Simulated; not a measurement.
# CrN2F6, r2SCAN: a self-consistent calculation at fixed positions

Program: an electronic-structure code (development build), plane waves with its own PAW datasets. The cell is a known structure type with other elements put in, at an estimated volume. It was generated, and needn't be a real material.

## Input

Lengths are in Å, energies in eV and positions fractional. Keys for the starting density, mixing and convergence are left out.

```yaml
crystal:
  lattice:
    - [3.01950888, 5.2299405, 0.0]
    - [-3.01950888, 5.2299405, 0.0]
    - [0.0, 0.0, 4.69868757]
  atoms:
    - { symbol: Cr, position: [0.0, 0.0, 0.0] }
    - { symbol: "N", position: [0.6667, 0.6666, 0.703] }
    - { symbol: "N", position: [0.3333, 0.3334, 0.297] }
    - { symbol: F, position: [0.3126, 0.8437, 0.2324] }
    - { symbol: F, position: [0.8437, 0.3126, 0.2324] }
    - { symbol: F, position: [0.8437, 0.8437, 0.2324] }
    - { symbol: F, position: [0.1563, 0.1563, 0.7676] }
    - { symbol: F, position: [0.1563, 0.6874, 0.7676] }
    - { symbol: F, position: [0.6874, 0.1563, 0.7676] }
kpoints:
  mp_grid: { grid: [4, 4, 4], shift: [0.0, 0.0, 0.5] }
magnetization:
  spin_polarized: false
scf:
  occupations: { method: fermi_dirac }
  lower_state_search: "off"
hamiltonian:
  pseudopotentials: { kind: paw }
  xc: r2scan
basis:
  ecutwfc: 500
```

## Result

- Free energy: -8989.2849 eV per cell, -998.8094 eV per atom (its zero depends on the PAW datasets)
- Energy extrapolated to zero smearing: -8988.8894 eV per cell
- Valence electrons: 66
- k-points at the start of the run: 20
- Spin: not polarised

Electrons near each atom are the smooth valence density's integral over a sphere (radii in Å: Cr 1.40, N 1.02, F 0.96). The spheres may overlap, only waves up to 11 Å⁻¹ are summed, and the values aren't ionic charges.

| Atom | Electrons |
|---|---|
| Cr 1 | 13.56 |
| N 2 | 3.84 |
| N 3 | 3.84 |
| F 4 | 6.56 |
| F 5 | 6.56 |
| F 6 | 6.56 |
| F 7 | 6.56 |
| F 8 | 6.56 |
| F 9 | 6.56 |

Long-wave Fourier components of the smooth valence density, as its integral over the cell times exp(-iG·r), in electrons:

| h k l | d, Å | Re | Im |
|---|---|---|---|
| 0 1 0 | 5.230 | 16.8 | 0.00 |
| 1 0 0 | 5.230 | 16.8 | 0.00 |
| 1 1 0 | 5.230 | 16.8 | 0.00 |
| 0 0 1 | 4.699 | 13.1 | 0.00 |
| 0 1 1 | 3.495 | 14.6 | 0.00 |
| 0 1 -1 | 3.495 | 8.71 | 0.00 |
| 1 1 1 | 3.495 | 8.71 | 0.00 |
| 1 1 -1 | 3.495 | 14.6 | 0.00 |
| 1 0 1 | 3.495 | 14.6 | 0.00 |
| 1 0 -1 | 3.495 | 8.71 | 0.00 |
| 1 2 0 | 3.019 | 4.54 | 0.00 |
| 1 -1 0 | 3.019 | 4.54 | 0.00 |
| 2 1 0 | 3.019 | 4.54 | 0.00 |
| 0 2 0 | 2.615 | -9.06 | 0.00 |

This state isn't known to be the ground state.
